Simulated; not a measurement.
# TiTe2, revPBE: a self-consistent calculation at fixed positions

Program: an electronic-structure code (development build), plane waves with its own PAW datasets. The system is an isolated atom, molecule or cluster in a periodic box.

## Input

Lengths are in Å, energies in eV and positions fractional. Keys for the starting density, mixing and convergence are left out.

```yaml
crystal:
  lattice:
    - [10.635416, 0.0, 0.0]
    - [0.0, 10.635416, 0.0]
    - [0.0, 0.0, 10.635416]
  atoms:
    - { symbol: Ti, position: [0.5, 0.5, 0.5] }
    - { symbol: Te, position: [0.349660242, 0.369446551, 0.36280995] }
    - { symbol: Te, position: [0.349660242, 0.630553449, 0.63719005] }
kpoints:
  mp_grid: { grid: [1, 1, 1], shift: [0.0, 0.0, 0.0] }
magnetization:
  spin_polarized: false
scf:
  occupations: { method: fermi_dirac, width: 0.0359 }
  lower_state_search: "off"
hamiltonian:
  pseudopotentials: { kind: paw }
  xc: revpbe
basis:
  ecutwfc: 420
```

## Result

- Free energy: -16473.4083 eV per cell, -5491.1361 eV per atom (its zero depends on the PAW datasets)
- Energy extrapolated to zero smearing: -16473.4082 eV per cell
- Valence electrons: 44
- k-points at the start of the run: 1
- Spin: not polarised

Electrons near each atom are the smooth valence density's integral over a sphere (radii in Å: Ti 1.40, Te 1.40). The spheres may overlap, only waves up to 11 Å⁻¹ are summed, and the values aren't ionic charges.

| Atom | Electrons |
|---|---|
| Ti 1 | 10.64 |
| Te 2 | 14.05 |
| Te 3 | 14.05 |

Long-wave Fourier components of the smooth valence density, as its integral over the cell times exp(-iG·r), in electrons:

| h k l | d, Å | Re | Im |
|---|---|---|---|
| 0 0 1 | 10.635 | -31.0 | 0.00 |
| 0 1 0 | 10.635 | -32.0 | 0.00 |
| 1 0 0 | 10.635 | -29.1 | -25.1 |
| 0 1 1 | 7.520 | 7.17 | 0.00 |
| 0 1 -1 | 7.520 | 39.8 | 0.00 |
| 1 0 1 | 7.520 | 21.7 | 15.6 |
| 1 0 -1 | 7.520 | 21.7 | 15.6 |
| 1 1 0 | 7.520 | 22.3 | 16.4 |
| 1 -1 0 | 7.520 | 22.3 | 16.4 |
| 1 1 1 | 6.140 | -8.15 | 2.13 |
| 1 1 -1 | 6.140 | -26.6 | -22.6 |
| 1 -1 1 | 6.140 | -26.6 | -22.6 |
| 1 -1 -1 | 6.140 | -8.15 | 2.13 |
| 0 0 2 | 5.318 | 5.67 | 0.00 |

This state isn't known to be the ground state.
